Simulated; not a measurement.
# BiPb2, r2SCAN: a self-consistent calculation at fixed positions

Program: an electronic-structure code (development build), plane waves with its own PAW datasets. The cell is a crystal's, with a point defect. It was generated, and needn't be a real material.

## Input

Lengths are in Å, energies in eV and positions fractional. Keys for the starting density, mixing and convergence are left out.

```yaml
crystal:
  lattice:
    - [-0.061011, 3.498469, 3.271118]
    - [3.300556, -0.0345, 3.244606]
    - [3.381648, 3.553049, -0.115591]
  atoms:
    - { symbol: Bi, position: [0.971979, 0.063686, 0.953751] }
    - { symbol: Pb, position: [0.296638, 0.139411, 0.313831] }
    - { symbol: Pb, position: [0.727128, 0.663566, 0.827269] }
kpoints:
  mp_grid: { grid: [5, 5, 5], shift: [0.0, 0.0, 0.5] }
magnetization:
  spin_polarized: false
scf:
  occupations: { method: fermi_dirac, width: 0.1056 }
  lower_state_search: "off"
hamiltonian:
  pseudopotentials: { kind: paw }
  xc: r2scan
basis:
  ecutwfc: 500
```

## Result

- Free energy: -36247.4966 eV per cell, -12082.4989 eV per atom (its zero depends on the PAW datasets)
- Energy extrapolated to zero smearing: -36247.4657 eV per cell
- Valence electrons: 43
- k-points at the start of the run: 63
- Spin: not polarised

Electrons near each atom are the smooth valence density's integral over a sphere (radii in Å: Bi 1.40, Pb 1.40). The spheres may overlap, only waves up to 11 Å⁻¹ are summed, and the values aren't ionic charges.

| Atom | Electrons |
|---|---|
| Bi 1 | 13.37 |
| Pb 2 | 12.29 |
| Pb 3 | 12.42 |

Long-wave Fourier components of the smooth valence density, as its integral over the cell times exp(-iG·r), in electrons:

| h k l | d, Å | Re | Im |
|---|---|---|---|
| 0 0 1 | 4.032 | 10.5 | 2.56 |
| 1 0 0 | 3.949 | 5.81 | 2.06 |
| 0 1 0 | 3.900 | 10.4 | -3.02 |
| 1 1 1 | 3.848 | 11.7 | 0.84 |
| 1 0 1 | 3.542 | -6.68 | 12.6 |
| 0 1 1 | 3.369 | -7.56 | -3.87 |
| 1 1 0 | 3.313 | -5.46 | -10.4 |
| 0 1 -1 | 2.451 | 10.4 | 6.31 |
| 1 1 2 | 2.447 | 16.8 | -1.77 |
| 1 -1 0 | 2.435 | 13.6 | -3.77 |
| 1 0 -1 | 2.414 | 16.3 | 3.29 |
| 2 1 1 | 2.389 | 16.5 | 1.71 |
| 1 2 1 | 2.314 | 13.4 | 5.28 |
| 1 0 2 | 2.140 | 4.27 | 2.37 |

This state isn't known to be the ground state.
